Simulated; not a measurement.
# CaAuBi, a composed functional: a self-consistent calculation at fixed positions

Program: an electronic-structure code (development build), plane waves with its own PAW datasets. The cell matches entry 1510599 of the Crystallography Open Database, at 1.016 times its volume per atom.

## Input

Lengths are in Å, energies in eV and positions fractional. Keys for the starting density, mixing and convergence are left out.

```yaml
crystal:
  lattice:
    - [0.0, 3.44339, 3.44339]
    - [3.44339, 0.0, 3.44339]
    - [3.44339, 3.44339, 0.0]
  atoms:
    - { symbol: Ca, position: [0.0, 0.0, 0.0] }
    - { symbol: Au, position: [0.25, 0.25, 0.25] }
    - { symbol: Bi, position: [0.5, 0.5, 0.5] }
kpoints:
  mp_grid: { grid: [5, 5, 5], shift: [0.0, 0.0, 0.0] }
magnetization:
  spin_polarized: false
scf:
  occupations: { method: fermi_dirac }
  lower_state_search: "off"
hamiltonian:
  pseudopotentials: { kind: paw }
  xc: { exchange: rpw86, correlation: pbe }
basis:
  ecutwfc: 420
```

## Result

- Free energy: -27549.0335 eV per cell, -9183.0112 eV per atom (its zero depends on the PAW datasets)
- Energy extrapolated to zero smearing: -27549.0211 eV per cell
- Valence electrons: 44
- k-points at the start of the run: 10
- Spin: not polarised

Electrons near each atom are the smooth valence density's integral over a sphere (radii in Å: Ca 1.40, Au 1.40, Bi 1.40). The spheres may overlap, only waves up to 11 Å⁻¹ are summed, and the values aren't ionic charges.

| Atom | Electrons |
|---|---|
| Ca 1 | 8.50 |
| Au 2 | 17.91 |
| Bi 3 | 12.91 |

Long-wave Fourier components of the smooth valence density, as the integral over the cell of the density times exp(-iG·r), in electrons:

| h k l | d, Å | Re | Im |
|---|---|---|---|
| 0 0 1 | 3.976 | -3.31 | -14.3 |
| 0 1 0 | 3.976 | -3.31 | -14.3 |
| 1 0 0 | 3.976 | -3.31 | -14.3 |
| 1 1 1 | 3.976 | -3.31 | 14.3 |
| 0 1 1 | 3.443 | 2.22 | 0.00 |
| 1 0 1 | 3.443 | 2.22 | 0.00 |
| 1 1 0 | 3.443 | 2.22 | 0.00 |
| 0 1 -1 | 2.435 | 20.0 | 0.00 |
| 1 0 -1 | 2.435 | 20.0 | 0.00 |
| 1 1 2 | 2.435 | 20.0 | 0.00 |
| 1 2 1 | 2.435 | 20.0 | 0.00 |
| 1 -1 0 | 2.435 | 20.0 | 0.00 |
| 2 1 1 | 2.435 | 20.0 | 0.00 |
| 0 1 2 | 2.076 | -0.85 | 7.39 |

This state isn't known to be the ground state.
